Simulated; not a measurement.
# Sm2Se8Ge2K2, PBE: a self-consistent calculation at fixed positions

Program: an electronic-structure code (development build), plane waves with its own PAW datasets. The cell is strained, with displaced atoms. It was generated, and needn't be a real material.

## Input

Lengths are in Å, energies in eV and positions fractional. Keys for the starting density, mixing and convergence are left out.

```yaml
crystal:
  lattice:
    - [6.99376, -0.062739, -0.075349]
    - [-0.064771, 7.056173, 0.002707]
    - [-2.987701, 0.029246, 8.525229]
  atoms:
    - { symbol: Sm, position: [0.27102, 0.293789, 0.441635] }
    - { symbol: Sm, position: [0.733792, 0.781569, 0.553315] }
    - { symbol: Se, position: [0.512652, 0.039027, 0.7251] }
    - { symbol: Se, position: [0.518374, 0.533022, 0.278139] }
    - { symbol: Se, position: [0.536352, 0.529554, 0.719966] }
    - { symbol: Se, position: [0.439472, 0.011631, 0.263891] }
    - { symbol: Ge, position: [0.269387, 0.767932, 0.674214] }
    - { symbol: Ge, position: [0.752239, 0.25588, 0.323623] }
    - { symbol: Se, position: [0.914219, 0.259207, 0.168855] }
    - { symbol: Se, position: [0.115261, 0.776794, 0.855586] }
    - { symbol: Se, position: [0.066405, 0.684204, 0.405254] }
    - { symbol: Se, position: [0.928959, 0.161437, 0.56541] }
    - { symbol: K, position: [0.746201, 0.758259, 0.068522] }
    - { symbol: K, position: [0.260565, 0.296026, 0.929864] }
kpoints:
  mp_grid: { grid: [3, 3, 2], shift: [0.0, 0.5, 0.5] }
magnetization:
  spin_polarized: false
scf:
  occupations: { method: fermi_dirac }
  lower_state_search: "off"
hamiltonian:
  pseudopotentials: { kind: paw }
  xc: pbe
basis:
  ecutwfc: 420
```

## Result

- Free energy: -71912.2720 eV per cell, -5136.5909 eV per atom (its zero depends on the PAW datasets)
- Energy extrapolated to zero smearing: -71911.4610 eV per cell
- Valence electrons: 206
- k-points at the start of the run: 9
- Spin: not polarised

Electrons near each atom are the smooth valence density's integral over a sphere (radii in Å: Sm 1.40, Se 1.40, Ge 1.40, K 1.40). The spheres may overlap, only waves up to 11 Å⁻¹ are summed, and the values aren't ionic charges.

| Atom | Electrons |
|---|---|
| Sm 1 | 13.61 |
| Sm 2 | 13.59 |
| Se 3 | 14.99 |
| Se 4 | 15.02 |
| Se 5 | 15.05 |
| Se 6 | 14.92 |
| Ge 7 | 13.10 |
| Ge 8 | 13.42 |
| Se 9 | 15.31 |
| Se 10 | 15.06 |
| Se 11 | 15.01 |
| Se 12 | 15.17 |
| K 13 | 7.82 |
| K 14 | 7.79 |

Long-wave Fourier components of the smooth valence density, as its integral over the cell times exp(-iG·r), in electrons:

| h k l | d, Å | Re | Im |
|---|---|---|---|
| 0 0 1 | 8.492 | -43.3 | -4.36 |
| 0 1 0 | 7.055 | 1.76 | 2.42 |
| 1 0 0 | 6.575 | -12.2 | -0.94 |
| 1 0 -1 | 6.351 | -18.4 | 2.71 |
| 0 1 1 | 5.428 | -33.1 | 12.2 |
| 0 1 -1 | 5.426 | 32.2 | -9.37 |
| 1 -1 0 | 4.851 | -8.45 | 3.64 |
| 1 1 0 | 4.770 | 14.7 | -1.66 |
| 1 -1 -1 | 4.760 | -7.31 | -14.5 |
| 1 1 -1 | 4.682 | 8.41 | -12.2 |
| 1 0 1 | 4.508 | 19.2 | -9.50 |
| 1 0 -2 | 4.296 | 19.8 | -4.93 |
| 0 0 2 | 4.246 | -33.8 | 2.61 |
| 1 -1 1 | 3.818 | 3.29 | -2.62 |

This state isn't known to be the ground state.
